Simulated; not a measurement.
# Sn2As2Na2, PBE: a self-consistent calculation at fixed positions

Program: an electronic-structure code (development build), plane waves with its own PAW datasets. The cell is disordered. It was generated, and needn't be a real material.

## Input

Lengths are in Å, energies in eV and positions fractional. Keys for the starting density, mixing and convergence are left out.

```yaml
crystal:
  lattice:
    - [5.131464, 0.017551, 0.689285]
    - [-0.055574, 5.574529, 0.645293]
    - [-0.301415, -0.502579, 5.724772]
  atoms:
    - { symbol: Sn, position: [0.010371, 0.9465, 0.885243] }
    - { symbol: Sn, position: [0.969549, 0.277456, 0.313567] }
    - { symbol: As, position: [0.947982, 0.447229, 0.85536] }
    - { symbol: As, position: [0.187813, 0.677503, 0.498876] }
    - { symbol: Na, position: [0.688598, 0.789407, 0.329394] }
    - { symbol: Na, position: [0.476382, 0.242179, 0.672971] }
kpoints:
  mp_grid: { grid: [4, 3, 3], shift: [0.5, 0.0, 0.0] }
magnetization:
  spin_polarized: false
scf:
  occupations: { method: fermi_dirac }
  lower_state_search: "off"
hamiltonian:
  pseudopotentials: { kind: paw }
  xc: pbe
basis:
  ecutwfc: 420
```

## Result

- Free energy: -24733.3765 eV per cell, -4122.2294 eV per atom (its zero depends on the PAW datasets)
- Energy extrapolated to zero smearing: -24733.3265 eV per cell
- Valence electrons: 76
- k-points at the start of the run: 18
- Spin: not polarised

Electrons near each atom are the smooth valence density's integral over a sphere (radii in Å: Sn 1.40, As 1.40, Na 1.40). The spheres may overlap, only waves up to 11 Å⁻¹ are summed, and the values aren't ionic charges.

| Atom | Electrons |
|---|---|
| Sn 1 | 12.19 |
| Sn 2 | 12.17 |
| As 3 | 13.99 |
| As 4 | 13.95 |
| Na 5 | 8.34 |
| Na 6 | 8.30 |

Long-wave Fourier components of the smooth valence density, as the integral over the cell of the density times exp(-iG·r), in electrons:

| h k l | d, Å | Re | Im |
|---|---|---|---|
| 0 0 1 | 5.734 | -8.40 | 7.34 |
| 0 1 0 | 5.610 | -6.95 | -0.33 |
| 1 0 0 | 5.161 | 28.8 | -0.25 |
| 0 1 1 | 4.066 | 9.71 | -8.86 |
| 1 0 1 | 3.998 | 16.8 | 11.5 |
| 0 1 -1 | 3.956 | 0.41 | -4.34 |
| 1 1 0 | 3.811 | -0.42 | 0.55 |
| 1 -1 0 | 3.785 | -10.8 | 3.14 |
| 1 0 -1 | 3.692 | 4.48 | 6.72 |
| 1 1 1 | 3.294 | -13.2 | -5.93 |
| 1 -1 1 | 3.219 | 27.3 | -9.41 |
| 1 -1 -1 | 3.103 | -10.7 | -0.56 |
| 1 1 -1 | 3.066 | 8.49 | -12.5 |
| 0 0 2 | 2.867 | -4.27 | 23.0 |

This state isn't known to be the ground state.
